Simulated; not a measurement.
# YbSi3, a composed functional: a self-consistent calculation at fixed positions

Program: an electronic-structure code (development build), plane waves with its own PAW datasets. The cell is a known structure type with other elements put in, at an estimated volume. It was generated, and needn't be a real material.

## Input

Lengths are in Å, energies in eV and positions fractional. Keys for the starting density, mixing and convergence are left out.

```yaml
crystal:
  lattice:
    - [4.29583507, 0.0, 0.0]
    - [0.0, 4.29583507, 0.0]
    - [0.0, 0.0, 4.29583507]
  atoms:
    - { symbol: Yb, position: [0.0, 0.0, 0.0] }
    - { symbol: Si, position: [0.0, 0.5, 0.5] }
    - { symbol: Si, position: [0.5, 0.0, 0.5] }
    - { symbol: Si, position: [0.5, 0.5, 0.0] }
kpoints:
  mp_grid: { grid: [4, 4, 4], shift: [0.0, 0.0, 0.0] }
magnetization:
  spin_polarized: false
scf:
  occupations: { method: gaussian, width: 0.0257 }
  lower_state_search: "off"
hamiltonian:
  pseudopotentials: { kind: paw }
  xc: { exchange: pbe, correlation: vwn5 }
basis:
  ecutwfc: 420
```

## Result

- Free energy: -15827.6843 eV per cell, -3956.9211 eV per atom (its zero depends on the PAW datasets)
- Energy extrapolated to zero smearing: -15827.6823 eV per cell
- Valence electrons: 36
- k-points at the start of the run: 10
- Spin: not polarised

Electrons near each atom are the smooth valence density's integral over a sphere (radii in Å: Yb 1.40, Si 1.40). The spheres may overlap, only waves up to 11 Å⁻¹ are summed, and the values aren't ionic charges.

| Atom | Electrons |
|---|---|
| Yb 1 | 22.15 |
| Si 2 | 3.06 |
| Si 3 | 3.06 |
| Si 4 | 3.06 |

Long-wave Fourier components of the smooth valence density, as its integral over the cell times exp(-iG·r), in electrons:

| h k l | d, Å | Re | Im |
|---|---|---|---|
| 0 0 1 | 4.296 | 17.3 | 0.00 |
| 0 1 0 | 4.296 | 17.3 | 0.00 |
| 1 0 0 | 4.296 | 17.3 | 0.00 |
| 0 1 1 | 3.038 | 15.4 | 0.00 |
| 0 1 -1 | 3.038 | 15.4 | 0.00 |
| 1 0 1 | 3.038 | 15.4 | 0.00 |
| 1 0 -1 | 3.038 | 15.4 | 0.00 |
| 1 1 0 | 3.038 | 15.4 | 0.00 |
| 1 -1 0 | 3.038 | 15.4 | 0.00 |
| 1 1 1 | 2.480 | 15.9 | 0.00 |
| 1 1 -1 | 2.480 | 15.9 | 0.00 |
| 1 -1 1 | 2.480 | 15.9 | 0.00 |
| 1 -1 -1 | 2.480 | 15.9 | 0.00 |
| 0 0 2 | 2.148 | 13.2 | 0.00 |

This state isn't known to be the ground state.
